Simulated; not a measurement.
# Ga2Se4Cd, Hartree-Fock: a self-consistent calculation at fixed positions

Program: an electronic-structure code (development build), plane waves with its own PAW datasets. The cell is strained, with displaced atoms. It was generated, and needn't be a real material.

## Input

Lengths are in Å, energies in eV and positions fractional. Keys for the starting density, mixing and convergence are left out.

```yaml
crystal:
  lattice:
    - [0.001995, 5.434015, -0.00217]
    - [5.432774, 0.001995, 0.00099]
    - [2.716427, 2.720104, -5.26549]
  atoms:
    - { symbol: Ga, position: [0.715805, 0.266661, 0.534932] }
    - { symbol: Se, position: [0.40367, 0.427418, 0.705141] }
    - { symbol: Se, position: [0.579095, 0.070391, 0.28721] }
    - { symbol: Se, position: [0.943882, 0.899837, 0.695855] }
    - { symbol: Se, position: [0.147738, 0.66764, 0.277313] }
    - { symbol: Ga, position: [0.526795, 0.508119, 0.998502] }
    - { symbol: Cd, position: [0.999152, 0.006394, 0.99035] }
kpoints:
  mp_grid: { grid: [2, 2, 2], shift: [0, 0, 0] }
magnetization:
  spin_polarized: false
scf:
  occupations: { method: gaussian, width: 0.1238 }
hamiltonian:
  pseudopotentials: { kind: paw }
  xc: hf
basis:
  ecutwfc: 420
```

## Result

The hybrid ran on the mesh above. Its free energy and density were then corrected to a 4×4×4 mesh, by adding the change that a PBE run showed between the two meshes.

- Free energy: -37407.7487 eV per cell, -5343.9641 eV per atom (its zero depends on the PAW datasets)
- Valence electrons: 110
- k-points at the start of the run: 8
- Spin: not polarised

Electrons near each atom are the smooth valence density's integral over a sphere (radii in Å: Ga 1.40, Se 1.40, Cd 1.40). The spheres may overlap, only waves up to 11 Å⁻¹ are summed, and the values aren't ionic charges.

| Atom | Electrons |
|---|---|
| Ga 1 | 12.39 |
| Se 2 | 15.54 |
| Se 3 | 15.25 |
| Se 4 | 15.31 |
| Se 5 | 15.22 |
| Ga 6 | 11.92 |
| Cd 7 | 19.12 |

Long-wave Fourier components of the smooth valence density, as its integral over the cell times exp(-iG·r), in electrons:

| h k l | d, Å | Re | Im |
|---|---|---|---|
| 0 0 1 | 5.265 | 3.30 | 2.73 |
| 1 0 1 | 4.830 | 4.73 | -2.21 |
| 0 1 0 | 4.829 | 9.15 | -2.90 |
| 1 0 0 | 4.827 | 1.56 | 5.06 |
| 0 1 1 | 4.827 | 11.6 | 2.74 |
| 1 1 1 | 3.843 | 12.9 | 3.25 |
| 1 -1 0 | 3.841 | 15.3 | -6.08 |
| 1 1 2 | 3.105 | 27.2 | -45.2 |
| 1 -1 1 | 3.104 | 30.3 | 44.7 |
| 1 1 0 | 3.104 | 41.5 | 37.0 |
| 1 -1 -1 | 3.102 | 28.0 | -38.7 |
| 1 0 2 | 2.949 | 8.09 | 13.8 |
| 0 1 -1 | 2.949 | -1.47 | 12.0 |
| 0 1 2 | 2.948 | -2.15 | -9.44 |

This state isn't known to be the ground state.
